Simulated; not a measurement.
# Hg8Ba4, r2SCAN with spin-orbit coupling: a self-consistent calculation at fixed positions

Program: an electronic-structure code (development build), plane waves with its own PAW datasets. The cell is a known structure type with other elements put in, at an estimated volume. It was generated, and needn't be a real material.

## Input

Lengths are in Å, energies in eV and positions fractional. Keys for the starting density, mixing and convergence are left out.

```yaml
crystal:
  lattice:
    - [7.992854, 0.0, 0.0]
    - [0.0, 4.751636, 0.0]
    - [0.0, 0.0, 9.581212]
  atoms:
    - { symbol: Hg, position: [0.1393, 0.25, 0.4265] }
    - { symbol: Hg, position: [0.3607, 0.75, 0.9265] }
    - { symbol: Hg, position: [0.6393, 0.25, 0.0735] }
    - { symbol: Hg, position: [0.8607, 0.75, 0.5735] }
    - { symbol: Ba, position: [0.2366, 0.25, 0.1215] }
    - { symbol: Ba, position: [0.2634, 0.75, 0.6215] }
    - { symbol: Ba, position: [0.7366, 0.25, 0.3785] }
    - { symbol: Ba, position: [0.7634, 0.75, 0.8785] }
    - { symbol: Hg, position: [0.029, 0.25, 0.8387] }
    - { symbol: Hg, position: [0.471, 0.75, 0.3387] }
    - { symbol: Hg, position: [0.529, 0.25, 0.6613] }
    - { symbol: Hg, position: [0.971, 0.75, 0.1613] }
kpoints:
  mp_grid: { grid: [3, 4, 2], shift: [0.0, 0.5, 0.0] }
magnetization:
  noncollinear: true
  spin_orbit: true
scf:
  occupations: { method: cold, width: 0.0443 }
hamiltonian:
  pseudopotentials: { kind: paw_fr }
  xc: r2scan
basis:
  ecutwfc: 500
```

## Result

- Free energy: -134231.3711 eV per cell, -11185.9476 eV per atom (its zero depends on the PAW datasets)
- Energy extrapolated to zero smearing: -134231.3708 eV per cell
- Valence electrons: 200
- k-points at the start of the run: 8
- Spin: spinor wavefunctions, with every site's spin moment under 0.01 μB

Electrons near each atom are the smooth valence density's integral over a sphere (radii in Å: Hg 1.40, Ba 1.40). The spheres may overlap, only waves up to 11 Å⁻¹ are summed, and the values aren't ionic charges.

| Atom | Electrons |
|---|---|
| Hg 1 | 18.66 |
| Hg 2 | 18.66 |
| Hg 3 | 18.66 |
| Hg 4 | 18.66 |
| Ba 5 | 7.46 |
| Ba 6 | 7.46 |
| Ba 7 | 7.46 |
| Ba 8 | 7.46 |
| Hg 9 | 18.62 |
| Hg 10 | 18.62 |
| Hg 11 | 18.62 |
| Hg 12 | 18.62 |

Long-wave Fourier components of the smooth valence density, as its integral over the cell times exp(-iG·r), in electrons:

| h k l | d, Å | Re | Im |
|---|---|---|---|
| 1 0 1 | 6.138 | -1.97 | 0.00 |
| 1 0 -1 | 6.138 | -1.97 | 0.00 |
| 0 0 2 | 4.791 | 11.9 | 0.00 |
| 0 1 1 | 4.257 | 9.94 | 0.00 |
| 0 1 -1 | 4.257 | -9.94 | 0.00 |
| 1 0 2 | 4.109 | 26.5 | 0.00 |
| 1 0 -2 | 4.109 | -26.5 | 0.00 |
| 2 0 0 | 3.996 | 25.5 | 0.00 |
| 1 1 1 | 3.757 | 20.9 | 0.00 |
| 1 1 -1 | 3.757 | 20.9 | 0.00 |
| 1 -1 1 | 3.757 | -20.9 | 0.00 |
| 1 -1 -1 | 3.757 | -20.9 | 0.00 |
| 2 0 1 | 3.688 | -10.1 | 0.00 |
| 2 0 -1 | 3.688 | 10.1 | 0.00 |

This state isn't known to be the ground state.
